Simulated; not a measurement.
# As4H12, r2SCAN: a self-consistent calculation at fixed positions

Program: an electronic-structure code (development build), plane waves with its own PAW datasets. The cell is strained, with displaced atoms. It was generated, and needn't be a real material.

## Input

Lengths are in Å, energies in eV and positions fractional. Keys for the starting density, mixing and convergence are left out.

```yaml
crystal:
  lattice:
    - [6.3979, -0.000574, -0.002033]
    - [-0.000574, 6.402293, 0.000497]
    - [-0.002033, 0.000497, 6.39781]
  atoms:
    - { symbol: As, position: [0.24486, 0.2467, 0.244765] }
    - { symbol: As, position: [0.238484, 0.761523, 0.740752] }
    - { symbol: As, position: [0.770344, 0.740551, 0.244122] }
    - { symbol: As, position: [0.763799, 0.23409, 0.763403] }
    - { symbol: H, position: [0.165876, 0.495041, 0.992667] }
    - { symbol: H, position: [0.988829, 0.68563, 0.49635] }
    - { symbol: H, position: [0.826211, 0.506352, 0.977091] }
    - { symbol: H, position: [0.008981, 0.320092, 0.504392] }
    - { symbol: H, position: [0.982164, 0.188177, 0.503091] }
    - { symbol: H, position: [0.498326, 0.994988, 0.685777] }
    - { symbol: H, position: [0.99989, 0.812883, 0.504681] }
    - { symbol: H, position: [0.502615, 0.00582, 0.31444] }
    - { symbol: H, position: [0.309818, 0.486694, 0.999964] }
    - { symbol: H, position: [0.519628, 0.000633, 0.169764] }
    - { symbol: H, position: [0.684369, 0.508296, 0.001005] }
    - { symbol: H, position: [0.503778, 0.006855, 0.82884] }
kpoints:
  mp_grid: { grid: [3, 3, 3], shift: [0.0, 0.5, 0.0] }
magnetization:
  spin_polarized: false
scf:
  occupations: { method: fermi_dirac }
  lower_state_search: "off"
hamiltonian:
  pseudopotentials: { kind: paw }
  xc: r2scan
basis:
  ecutwfc: 500
```

## Result

- Free energy: -19633.6694 eV per cell, -1227.1043 eV per atom (its zero depends on the PAW datasets)
- Energy extrapolated to zero smearing: -19633.5077 eV per cell
- Valence electrons: 72
- k-points at the start of the run: 14
- Spin: not polarised

Electrons near each atom are the smooth valence density's integral over a sphere (radii in Å: As 1.40, H 0.66). The spheres may overlap, only waves up to 11 Å⁻¹ are summed, and the values aren't ionic charges.

| Atom | Electrons |
|---|---|
| As 1 | 13.53 |
| As 2 | 13.56 |
| As 3 | 13.57 |
| As 4 | 13.57 |
| H 5 | 0.62 |
| H 6 | 0.71 |
| H 7 | 0.63 |
| H 8 | 0.67 |
| H 9 | 0.67 |
| H 10 | 0.63 |
| H 11 | 0.70 |
| H 12 | 0.62 |
| H 13 | 0.63 |
| H 14 | 0.62 |
| H 15 | 0.63 |
| H 16 | 0.63 |

Long-wave Fourier components of the smooth valence density, as its integral over the cell times exp(-iG·r), in electrons:

| h k l | d, Å | Re | Im |
|---|---|---|---|
| 0 1 0 | 6.402 | 1.76 | -0.04 |
| 1 0 0 | 6.398 | 4.48 | 0.13 |
| 0 0 1 | 6.398 | 1.42 | 0.14 |
| 1 -1 0 | 4.526 | -2.81 | -1.56 |
| 0 1 1 | 4.526 | -2.68 | 0.76 |
| 1 0 -1 | 4.525 | -2.72 | 1.64 |
| 0 1 -1 | 4.525 | -2.60 | -4.19 |
| 1 1 0 | 4.525 | -3.13 | 0.55 |
| 1 0 1 | 4.522 | -2.73 | 1.84 |
| 1 -1 -1 | 3.696 | 2.75 | 44.6 |
| 1 1 -1 | 3.695 | -1.04 | -44.6 |
| 1 -1 1 | 3.694 | -1.88 | -44.1 |
| 1 1 1 | 3.694 | -0.64 | 44.8 |
| 0 2 0 | 3.201 | -37.9 | -2.22 |

This state isn't known to be the ground state.
